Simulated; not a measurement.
# YB6, PBE: a self-consistent calculation at fixed positions

Program: an electronic-structure code (development build), plane waves with its own PAW datasets. The cell is strained, with displaced atoms. It was generated, and needn't be a real material.

## Input

Lengths are in Å, energies in eV and positions fractional. Keys for the starting density, mixing and convergence are left out.

```yaml
crystal:
  lattice:
    - [4.128511, 0.035682, -0.026651]
    - [0.035682, 4.180716, 0.009488]
    - [-0.026651, 0.009488, 4.130704]
  atoms:
    - { symbol: "Y", position: [0.992401, 0.973625, 0.98638] }
    - { symbol: B, position: [0.221394, 0.475316, 0.485867] }
    - { symbol: B, position: [0.515411, 0.246376, 0.523991] }
    - { symbol: B, position: [0.778237, 0.508388, 0.495381] }
    - { symbol: B, position: [0.518432, 0.80655, 0.515571] }
    - { symbol: B, position: [0.502196, 0.514522, 0.219089] }
    - { symbol: B, position: [0.483173, 0.495832, 0.835394] }
kpoints:
  mp_grid: { grid: [4, 4, 4], shift: [0.5, 0.5, 0.0] }
magnetization:
  spin_polarized: false
scf:
  occupations: { method: fermi_dirac }
  lower_state_search: "off"
hamiltonian:
  pseudopotentials: { kind: paw }
  xc: pbe
basis:
  ecutwfc: 420
```

## Result

- Free energy: -4785.1503 eV per cell, -683.5929 eV per atom (its zero depends on the PAW datasets)
- Energy extrapolated to zero smearing: -4785.1205 eV per cell
- Valence electrons: 29
- k-points at the start of the run: 32
- Spin: not polarised

Electrons near each atom are the smooth valence density's integral over a sphere (radii in Å: Y 1.40, B 1.15). The spheres may overlap, only waves up to 11 Å⁻¹ are summed, and the values aren't ionic charges.

| Atom | Electrons |
|---|---|
| Y 1 | 8.71 |
| B 2 | 3.67 |
| B 3 | 3.98 |
| B 4 | 3.81 |
| B 5 | 3.42 |
| B 6 | 3.99 |
| B 7 | 3.54 |

Long-wave Fourier components of the smooth valence density, as its integral over the cell times exp(-iG·r), in electrons:

| h k l | d, Å | Re | Im |
|---|---|---|---|
| 0 1 0 | 4.180 | -0.49 | 0.97 |
| 0 0 1 | 4.130 | 0.25 | 0.62 |
| 1 0 0 | 4.128 | -0.41 | 0.61 |
| 1 1 0 | 2.963 | 6.49 | 1.30 |
| 0 1 1 | 2.945 | 6.39 | 2.04 |
| 1 0 -1 | 2.939 | 6.30 | -0.43 |
| 0 1 -1 | 2.931 | 6.07 | 0.25 |
| 1 -1 0 | 2.912 | 7.01 | -0.46 |
| 1 0 1 | 2.901 | 6.17 | 0.12 |
| 1 1 -1 | 2.414 | 5.72 | 0.60 |
| 1 1 1 | 2.401 | 5.03 | 0.91 |
| 1 -1 -1 | 2.394 | 4.76 | -0.44 |
| 1 -1 1 | 2.366 | 4.97 | -0.18 |
| 0 2 0 | 2.090 | 4.35 | 1.51 |

This state isn't known to be the ground state.
